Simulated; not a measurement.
# Gd2Li2, PBE: a self-consistent calculation at fixed positions

Program: an electronic-structure code (development build), plane waves with its own PAW datasets. The cell is a known structure type with other elements put in, at an estimated volume. It was generated, and needn't be a real material.

## Input

Lengths are in Å, energies in eV and positions fractional. Keys for the starting density, mixing and convergence are left out.

```yaml
crystal:
  lattice:
    - [0.0, 5.25101751, 5.25101751]
    - [2.62550876, 0.0, 2.62550876]
    - [2.62550876, 2.62550876, 0.0]
  atoms:
    - { symbol: Gd, position: [0.0, 0.0, 0.0] }
    - { symbol: Gd, position: [0.5, 0.0, 0.0] }
    - { symbol: Li, position: [0.25, 0.5, 0.5] }
    - { symbol: Li, position: [0.75, 0.5, 0.5] }
kpoints:
  mp_grid: { grid: [3, 6, 6], shift: [0.5, 0.0, 0.0] }
magnetization:
  spin_polarized: true
scf:
  occupations: { method: fermi_dirac, width: 0.0224 }
hamiltonian:
  pseudopotentials: { kind: paw }
  xc: pbe
basis:
  ecutwfc: 420
```

## Result

- Free energy: -19069.8413 eV per cell, -4767.4603 eV per atom (its zero depends on the PAW datasets)
- Energy extrapolated to zero smearing: -19069.8383 eV per cell
- Valence electrons: 42
- k-points at the start of the run: 56 (the crystal's symmetry wasn't imposed)
- Spin: collinear
- Total spin moment of the cell: about 17.5 μB

Electrons near each atom are the smooth valence density's integral over a sphere (radii in Å: Gd 1.40, Li 1.40). The spheres may overlap, only waves up to 11 Å⁻¹ are summed, and the values aren't ionic charges. The spin moments are the program's own, from other spheres that don't overlap.

| Atom | Electrons | Spin moment, μB |
|---|---|---|
| Gd 1 | 15.93 | 7.35 |
| Gd 2 | 15.93 | 7.35 |
| Li 3 | 3.30 | 0.32 |
| Li 4 | 3.30 | 0.32 |

Long-wave Fourier components of the smooth valence density, as its integral over the cell times exp(-iG·r), in electrons:

| h k l | d, Å | Re | Im |
|---|---|---|---|
| 0 0 1 | 3.032 | 17.3 | 0.00 |
| 0 1 0 | 3.032 | 17.3 | 0.00 |
| 2 1 1 | 3.032 | 17.3 | 0.00 |
| 2 0 0 | 3.032 | 17.3 | 0.00 |
| 0 1 1 | 2.626 | 21.6 | 0.00 |
| 2 0 1 | 2.626 | 21.6 | 0.00 |
| 2 1 0 | 2.626 | 21.6 | 0.00 |
| 0 1 -1 | 1.857 | 14.3 | 0.00 |
| 2 1 2 | 1.857 | 14.3 | 0.00 |
| 2 2 1 | 1.857 | 14.3 | 0.00 |
| 2 0 -1 | 1.857 | 14.3 | 0.00 |
| 2 -1 0 | 1.857 | 14.3 | 0.00 |
| 4 1 1 | 1.857 | 14.3 | 0.00 |
| 2 2 2 | 1.583 | 5.64 | 0.00 |

This state isn't known to be the ground state.
